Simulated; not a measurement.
# SbRhOs, PBE: a self-consistent calculation at fixed positions

Program: an electronic-structure code (development build), plane waves with its own PAW datasets. The cell is a known structure type with other elements put in, then strained and with its atoms displaced. It was generated, and needn't be a real material.

## Input

Lengths are in Å, energies in eV and positions fractional. Keys for the starting density, mixing and convergence are left out.

```yaml
crystal:
  lattice:
    - [-0.079853, 3.155547, 3.153535]
    - [2.949593, -0.037776, 3.111457]
    - [2.89369, 3.057567, 0.018127]
  atoms:
    - { symbol: Sb, position: [0.961292, 0.074573, 0.024969] }
    - { symbol: Rh, position: [0.237362, 0.22475, 0.197011] }
    - { symbol: Os, position: [0.606164, 0.507294, 0.436742] }
kpoints:
  mp_grid: { grid: [5, 5, 5], shift: [0.0, 0.5, 0.0] }
magnetization:
  spin_polarized: false
scf:
  occupations: { method: gaussian, width: 0.262 }
  lower_state_search: "off"
hamiltonian:
  pseudopotentials: { kind: paw }
  xc: pbe
basis:
  ecutwfc: 420
```

## Result

- Free energy: -24268.0553 eV per cell, -8089.3518 eV per atom (its zero depends on the PAW datasets)
- Energy extrapolated to zero smearing: -24268.0095 eV per cell
- Valence electrons: 48
- k-points at the start of the run: 63
- Spin: not polarised

Electrons near each atom are the smooth valence density's integral over a sphere (radii in Å: Sb 1.40, Rh 1.40, Os 1.40). The spheres may overlap, only waves up to 11 Å⁻¹ are summed, and the values aren't ionic charges.

| Atom | Electrons |
|---|---|
| Sb 1 | 13.65 |
| Rh 2 | 16.97 |
| Os 3 | 14.94 |

Long-wave Fourier components of the smooth valence density, as its integral over the cell times exp(-iG·r), in electrons:

| h k l | d, Å | Re | Im |
|---|---|---|---|
| 1 0 0 | 3.626 | 2.42 | -3.08 |
| 0 1 0 | 3.563 | 0.32 | -16.1 |
| 1 1 1 | 3.500 | -7.26 | 9.53 |
| 0 0 1 | 3.475 | 4.12 | -16.9 |
| 1 1 0 | 3.123 | 5.27 | -10.9 |
| 1 0 1 | 3.123 | 8.05 | -6.25 |
| 0 1 1 | 2.959 | 6.10 | -7.00 |
| 2 1 1 | 2.229 | 16.0 | -1.26 |
| 1 -1 0 | 2.197 | 17.5 | 0.09 |
| 0 1 -1 | 2.188 | 19.1 | -5.90 |
| 1 0 -1 | 2.156 | 15.9 | -4.53 |
| 1 2 1 | 2.140 | 14.9 | -1.85 |
| 1 1 2 | 2.102 | 15.2 | 2.89 |
| 2 0 1 | 1.909 | -0.55 | 11.0 |

This state isn't known to be the ground state.
